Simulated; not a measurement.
# Si4N4O2, a composed functional: a self-consistent calculation at fixed positions

Program: an electronic-structure code (development build), plane waves with its own PAW datasets. The cell is disordered. It was generated, and needn't be a real material.

## Input

Lengths are in Å, energies in eV and positions fractional. Keys for the starting density, mixing and convergence are left out.

```yaml
crystal:
  lattice:
    - [5.695568, 0.661602, 0.098832]
    - [0.530934, 4.53753, 0.165501]
    - [0.261144, 0.309856, 5.239272]
  atoms:
    - { symbol: Si, position: [0.30251, 0.33936, 0.952254] }
    - { symbol: Si, position: [0.422128, 0.594399, 0.359008] }
    - { symbol: Si, position: [0.757377, 0.22607, 0.685266] }
    - { symbol: Si, position: [0.919261, 0.581233, 0.270117] }
    - { symbol: "N", position: [0.531631, 0.060874, 0.375896] }
    - { symbol: "N", position: [0.070798, 0.715257, 0.65177] }
    - { symbol: "N", position: [0.106735, 0.049816, 0.344515] }
    - { symbol: "N", position: [0.375645, 0.873481, 0.73947] }
    - { symbol: O, position: [0.615724, 0.894962, 0.014843] }
    - { symbol: O, position: [0.052373, 0.953265, 0.975014] }
kpoints:
  mp_grid: { grid: [3, 4, 4], shift: [0.0, 0.5, 0.5] }
magnetization:
  spin_polarized: false
scf:
  occupations: { method: fermi_dirac, width: 0.0183 }
  lower_state_search: "off"
hamiltonian:
  pseudopotentials: { kind: paw }
  xc: { exchange: rpbe, correlation: pbe }
basis:
  ecutwfc: 420
```

## Result

- Free energy: -5213.9644 eV per cell, -521.3964 eV per atom (its zero depends on the PAW datasets)
- Energy extrapolated to zero smearing: -5213.9606 eV per cell
- Valence electrons: 48
- k-points at the start of the run: 24
- Spin: not polarised

Electrons near each atom are the smooth valence density's integral over a sphere (radii in Å: Si 1.40, N 1.02, O 0.95). The spheres may overlap, only waves up to 11 Å⁻¹ are summed, and the values aren't ionic charges.

| Atom | Electrons |
|---|---|
| Si 1 | 2.77 |
| Si 2 | 2.88 |
| Si 3 | 2.71 |
| Si 4 | 2.78 |
| N 5 | 4.36 |
| N 6 | 4.36 |
| N 7 | 4.32 |
| N 8 | 4.26 |
| O 9 | 5.38 |
| O 10 | 5.35 |

Long-wave Fourier components of the smooth valence density, as its integral over the cell times exp(-iG·r), in electrons:

| h k l | d, Å | Re | Im |
|---|---|---|---|
| 1 0 0 | 5.573 | 0.28 | -4.79 |
| 0 0 1 | 5.221 | 1.88 | 0.15 |
| 0 1 0 | 4.432 | 14.4 | 7.19 |
| 1 1 0 | 3.925 | 0.38 | 0.34 |
| 1 0 1 | 3.913 | 2.55 | 2.77 |
| 1 0 -1 | 3.715 | -1.94 | 0.92 |
| 0 1 1 | 3.532 | -0.21 | 1.59 |
| 1 1 1 | 3.323 | -2.06 | 3.04 |
| 0 1 -1 | 3.244 | 8.77 | 3.81 |
| 1 -1 0 | 3.142 | -2.79 | -2.08 |
| 1 1 -1 | 2.980 | -0.15 | -3.38 |
| 2 0 0 | 2.786 | 8.64 | -8.44 |
| 1 -1 -1 | 2.731 | 3.85 | 8.23 |
| 1 -1 1 | 2.655 | 6.06 | -0.34 |

This state isn't known to be the ground state.
